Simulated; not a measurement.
# Ge2Cd2Br2S4, PBE: a self-consistent calculation at fixed positions

Program: an electronic-structure code (development build), plane waves with its own PAW datasets. The cell is a known structure type with other elements put in, then strained and with its atoms displaced. It was generated, and needn't be a real material.

## Input

Lengths are in Å, energies in eV and positions fractional. Keys for the starting density, mixing and convergence are left out.

```yaml
crystal:
  lattice:
    - [0.004906, 3.926747, -0.003227]
    - [6.447407, -1.9553, 0.002981]
    - [0.184554, 0.008162, -9.650324]
  atoms:
    - { symbol: Ge, position: [0.276633, 0.581913, 0.293596] }
    - { symbol: Ge, position: [0.679337, 0.458986, 0.65556] }
    - { symbol: Cd, position: [0.028866, 0.999828, 0.000164] }
    - { symbol: Cd, position: [0.011837, 0.000315, 0.502675] }
    - { symbol: Br, position: [0.392963, 0.724178, 0.921558] }
    - { symbol: Br, position: [0.628422, 0.263686, 0.042339] }
    - { symbol: S, position: [0.307104, 0.745298, 0.544697] }
    - { symbol: S, position: [0.664515, 0.29729, 0.425879] }
    - { symbol: S, position: [0.901964, 0.874412, 0.257695] }
    - { symbol: S, position: [0.095078, 0.143644, 0.720608] }
kpoints:
  mp_grid: { grid: [5, 3, 2], shift: [0.0, 0.5, 0.5] }
magnetization:
  spin_polarized: false
scf:
  occupations: { method: fermi_dirac }
  lower_state_search: "off"
hamiltonian:
  pseudopotentials: { kind: paw }
  xc: pbe
basis:
  ecutwfc: 420
```

## Result

- Free energy: -34275.3229 eV per cell, -3427.5323 eV per atom (its zero depends on the PAW datasets)
- Energy extrapolated to zero smearing: -34275.2019 eV per cell
- Valence electrons: 106
- k-points at the start of the run: 15
- Spin: not polarised

Electrons near each atom are the smooth valence density's integral over a sphere (radii in Å: Ge 1.40, Cd 1.40, Br 1.40, S 1.32). The spheres may overlap, only waves up to 11 Å⁻¹ are summed, and the values aren't ionic charges.

| Atom | Electrons |
|---|---|
| Ge 1 | 12.36 |
| Ge 2 | 12.41 |
| Cd 3 | 18.70 |
| Cd 4 | 18.93 |
| Br 5 | 6.04 |
| Br 6 | 6.11 |
| S 7 | 5.25 |
| S 8 | 5.17 |
| S 9 | 5.18 |
| S 10 | 5.21 |

Long-wave Fourier components of the smooth valence density, as its integral over the cell times exp(-iG·r), in electrons:

| h k l | d, Å | Re | Im |
|---|---|---|---|
| 0 0 1 | 9.650 | -10.7 | -1.15 |
| 0 1 0 | 6.449 | 16.6 | 2.73 |
| 0 1 1 | 5.409 | 16.7 | 0.27 |
| 0 1 -1 | 5.316 | 0.83 | -0.85 |
| 0 0 2 | 4.825 | 24.1 | -3.66 |
| 0 1 2 | 3.899 | 29.3 | -1.27 |
| 0 1 -2 | 3.829 | 43.8 | -6.12 |
| 1 0 0 | 3.759 | 20.6 | -4.58 |
| 1 -1 0 | 3.754 | 25.0 | -4.68 |
| 1 0 1 | 3.511 | -10.2 | -4.85 |
| 1 -1 -1 | 3.503 | -12.6 | -2.52 |
| 1 0 -1 | 3.494 | 9.62 | -0.72 |
| 1 -1 1 | 3.494 | 12.4 | 7.37 |
| 0 2 0 | 3.224 | 29.4 | -2.57 |

This state isn't known to be the ground state.
